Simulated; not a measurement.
# Si2Mn2Dy, r2SCAN: a self-consistent calculation at fixed positions

Program: an electronic-structure code (development build), plane waves with its own PAW datasets. The cell is a known structure type with other elements put in, at an estimated volume. It was generated, and needn't be a real material.

## Input

Lengths are in Å, energies in eV and positions fractional. Keys for the starting density, mixing and convergence are left out.

```yaml
crystal:
  lattice:
    - [0.0, 3.982935, 0.0]
    - [3.982935, 0.0, 0.0]
    - [1.991467, 1.991467, -5.307027]
  atoms:
    - { symbol: Si, position: [0.375, 0.375, 0.25] }
    - { symbol: Si, position: [0.625, 0.625, 0.75] }
    - { symbol: Mn, position: [0.75, 0.25, 0.5] }
    - { symbol: Mn, position: [0.25, 0.75, 0.5] }
    - { symbol: Dy, position: [0.0, 0.0, 0.0] }
kpoints:
  mp_grid: { grid: [5, 5, 4], shift: [0.5, 0.5, 0.5] }
magnetization:
  spin_polarized: false
scf:
  occupations: { method: fermi_dirac }
hamiltonian:
  pseudopotentials: { kind: paw }
  xc: r2scan
basis:
  ecutwfc: 500
```

## Result

- Free energy: -19700.7775 eV per cell, -3940.1555 eV per atom (its zero depends on the PAW datasets)
- Energy extrapolated to zero smearing: -19700.5273 eV per cell
- Valence electrons: 58
- k-points at the start of the run: 50 (the crystal's symmetry wasn't imposed)
- Spin: not polarised

Electrons near each atom are the smooth valence density's integral over a sphere (radii in Å: Si 1.40, Mn 1.40, Dy 1.40). The spheres may overlap, only waves up to 11 Å⁻¹ are summed, and the values aren't ionic charges.

| Atom | Electrons |
|---|---|
| Si 1 | 3.67 |
| Si 2 | 3.67 |
| Mn 3 | 14.72 |
| Mn 4 | 14.72 |
| Dy 5 | 17.78 |

Long-wave Fourier components of the smooth valence density, as its integral over the cell times exp(-iG·r), in electrons:

| h k l | d, Å | Re | Im |
|---|---|---|---|
| 0 0 1 | 5.307 | -9.75 | 0.00 |
| 0 1 0 | 3.729 | 11.9 | 0.00 |
| 1 0 0 | 3.729 | 11.9 | 0.00 |
| 0 1 1 | 3.729 | 11.9 | 0.00 |
| 1 0 1 | 3.729 | 11.9 | 0.00 |
| 1 -1 0 | 2.816 | -6.17 | 0.00 |
| 1 1 1 | 2.816 | -6.17 | 0.00 |
| 0 0 2 | 2.654 | 29.0 | 0.00 |
| 0 1 -1 | 2.645 | 12.5 | 0.00 |
| 1 0 -1 | 2.645 | 12.5 | 0.00 |
| 0 1 2 | 2.645 | 12.5 | 0.00 |
| 1 0 2 | 2.645 | 12.5 | 0.00 |
| 1 1 0 | 2.488 | 29.0 | 0.00 |
| 1 -1 1 | 2.488 | 29.0 | 0.00 |

This state isn't known to be the ground state.
